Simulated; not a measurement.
# InLi8O6, PBE: a self-consistent calculation at fixed positions

Program: an electronic-structure code (development build), plane waves with its own PAW datasets. The cell is a known structure type with other elements put in, at an estimated volume. It was generated, and needn't be a real material.

## Input

Lengths are in Å, energies in eV and positions fractional. Keys for the starting density, mixing and convergence are left out.

```yaml
crystal:
  lattice:
    - [2.702301, 4.68052, 0.0]
    - [-2.702301, 4.68052, 0.0]
    - [0.0, -3.120346, 5.033678]
  atoms:
    - { symbol: In, position: [0.0, 0.0, 0.0] }
    - { symbol: Li, position: [0.44, 0.11, 0.33] }
    - { symbol: Li, position: [0.78, 0.44, 0.33] }
    - { symbol: Li, position: [0.11, 0.78, 0.33] }
    - { symbol: Li, position: [0.56, 0.89, 0.67] }
    - { symbol: Li, position: [0.22, 0.56, 0.67] }
    - { symbol: Li, position: [0.89, 0.22, 0.67] }
    - { symbol: Li, position: [0.33, 0.33, 0.99] }
    - { symbol: Li, position: [0.67, 0.67, 0.01] }
    - { symbol: O, position: [0.393, 0.773, 0.249] }
    - { symbol: O, position: [0.083, 0.393, 0.249] }
    - { symbol: O, position: [0.773, 0.083, 0.249] }
    - { symbol: O, position: [0.607, 0.227, 0.751] }
    - { symbol: O, position: [0.917, 0.607, 0.751] }
    - { symbol: O, position: [0.227, 0.917, 0.751] }
kpoints:
  mp_grid: { grid: [4, 4, 4], shift: [0.0, 0.0, 0.5] }
magnetization:
  spin_polarized: false
scf:
  occupations: { method: cold, width: 0.1695 }
  lower_state_search: "off"
hamiltonian:
  pseudopotentials: { kind: paw }
  xc: pbe
basis:
  ecutwfc: 420
```

## Result

- Free energy: -10648.8367 eV per cell, -709.9224 eV per atom (its zero depends on the PAW datasets)
- Energy extrapolated to zero smearing: -10648.8484 eV per cell
- Valence electrons: 73
- k-points at the start of the run: 12
- Spin: not polarised

Electrons near each atom are the smooth valence density's integral over a sphere (radii in Å: In 1.40, Li 1.40, O 0.95). The spheres may overlap, only waves up to 11 Å⁻¹ are summed, and the values aren't ionic charges.

| Atom | Electrons |
|---|---|
| In 1 | 12.18 |
| Li 2 | 4.51 |
| Li 3 | 4.51 |
| Li 4 | 4.51 |
| Li 5 | 4.51 |
| Li 6 | 4.51 |
| Li 7 | 4.51 |
| Li 8 | 3.06 |
| Li 9 | 3.06 |
| O 10 | 5.72 |
| O 11 | 5.72 |
| O 12 | 5.72 |
| O 13 | 5.72 |
| O 14 | 5.72 |
| O 15 | 5.72 |

Long-wave Fourier components of the smooth valence density, as its integral over the cell times exp(-iG·r), in electrons:

| h k l | d, Å | Re | Im |
|---|---|---|---|
| 0 0 1 | 5.034 | 8.28 | 0.00 |
| 0 1 0 | 4.471 | 10.2 | 0.00 |
| 1 0 0 | 4.471 | 10.2 | 0.00 |
| 1 1 -1 | 4.471 | 10.2 | 0.00 |
| 1 1 0 | 3.978 | 8.24 | 0.00 |
| 0 1 -1 | 3.978 | 8.24 | 0.00 |
| 1 0 -1 | 3.978 | 8.24 | 0.00 |
| 0 1 1 | 2.938 | 4.44 | 0.00 |
| 1 0 1 | 2.938 | 4.44 | 0.00 |
| 1 1 -2 | 2.938 | 4.44 | 0.00 |
| 1 2 -1 | 2.702 | -7.40 | 0.00 |
| 1 -1 0 | 2.702 | -7.40 | 0.00 |
| 2 1 -1 | 2.702 | -7.40 | 0.00 |
| 0 1 -2 | 2.538 | 2.45 | 0.00 |

This state isn't known to be the ground state.
